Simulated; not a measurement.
# Ge4Pd4, r2SCAN: a self-consistent calculation at fixed positions

Program: an electronic-structure code (development build), plane waves with its own PAW datasets. The cell is strained, with displaced atoms. It was generated, and needn't be a real material.

## Input

Lengths are in Å, energies in eV and positions fractional. Keys for the starting density, mixing and convergence are left out.

```yaml
crystal:
  lattice:
    - [5.950041, 0.007576, -0.011831]
    - [0.004561, 3.588763, -0.004408]
    - [-0.012807, -0.007927, 6.426286]
  atoms:
    - { symbol: Ge, position: [0.197552, 0.247211, 0.579337] }
    - { symbol: Ge, position: [0.313752, 0.759857, 0.065401] }
    - { symbol: Ge, position: [0.698285, 0.253978, 0.925815] }
    - { symbol: Ge, position: [0.814488, 0.754049, 0.429039] }
    - { symbol: Pd, position: [0.007229, 0.241058, 0.185492] }
    - { symbol: Pd, position: [0.497098, 0.737721, 0.681939] }
    - { symbol: Pd, position: [0.505463, 0.243624, 0.306713] }
    - { symbol: Pd, position: [0.983374, 0.746169, 0.806204] }
kpoints:
  mp_grid: { grid: [3, 5, 3], shift: [0.0, 0.0, 0.0] }
magnetization:
  spin_polarized: false
scf:
  occupations: { method: methfessel_paxton, width: 0.0361 }
  lower_state_search: "off"
hamiltonian:
  pseudopotentials: { kind: paw }
  xc: r2scan
basis:
  ecutwfc: 500
```

## Result

- Free energy: -45157.7212 eV per cell, -5644.7151 eV per atom (its zero depends on the PAW datasets)
- Energy extrapolated to zero smearing: -45157.7208 eV per cell
- Valence electrons: 128
- k-points at the start of the run: 23
- Spin: not polarised

Electrons near each atom are the smooth valence density's integral over a sphere (radii in Å: Ge 1.40, Pd 1.40). The spheres may overlap, only waves up to 11 Å⁻¹ are summed, and the values aren't ionic charges.

| Atom | Electrons |
|---|---|
| Ge 1 | 12.94 |
| Ge 2 | 12.92 |
| Ge 3 | 12.99 |
| Ge 4 | 12.96 |
| Pd 5 | 17.37 |
| Pd 6 | 17.41 |
| Pd 7 | 17.38 |
| Pd 8 | 17.45 |

Long-wave Fourier components of the smooth valence density, as its integral over the cell times exp(-iG·r), in electrons:

| h k l | d, Å | Re | Im |
|---|---|---|---|
| 0 0 1 | 6.426 | -0.01 | 1.09 |
| 1 0 0 | 5.950 | 0.01 | 1.20 |
| 1 0 -1 | 4.375 | 7.82 | -0.32 |
| 1 0 1 | 4.357 | 6.41 | 0.83 |
| 0 1 0 | 3.589 | 0.78 | -0.03 |
| 0 0 2 | 3.213 | -10.7 | -2.09 |
| 0 1 -1 | 3.136 | 27.6 | 1.20 |
| 0 1 1 | 3.130 | -26.8 | -3.97 |
| 1 1 0 | 3.076 | -0.31 | -0.76 |
| 1 -1 0 | 3.070 | 1.95 | -0.73 |
| 2 0 0 | 2.975 | 17.5 | 3.17 |
| 1 0 -2 | 2.832 | 28.2 | -1.53 |
| 1 0 2 | 2.822 | -29.5 | 0.17 |
| 1 1 -1 | 2.779 | 29.5 | -1.63 |

This state isn't known to be the ground state.
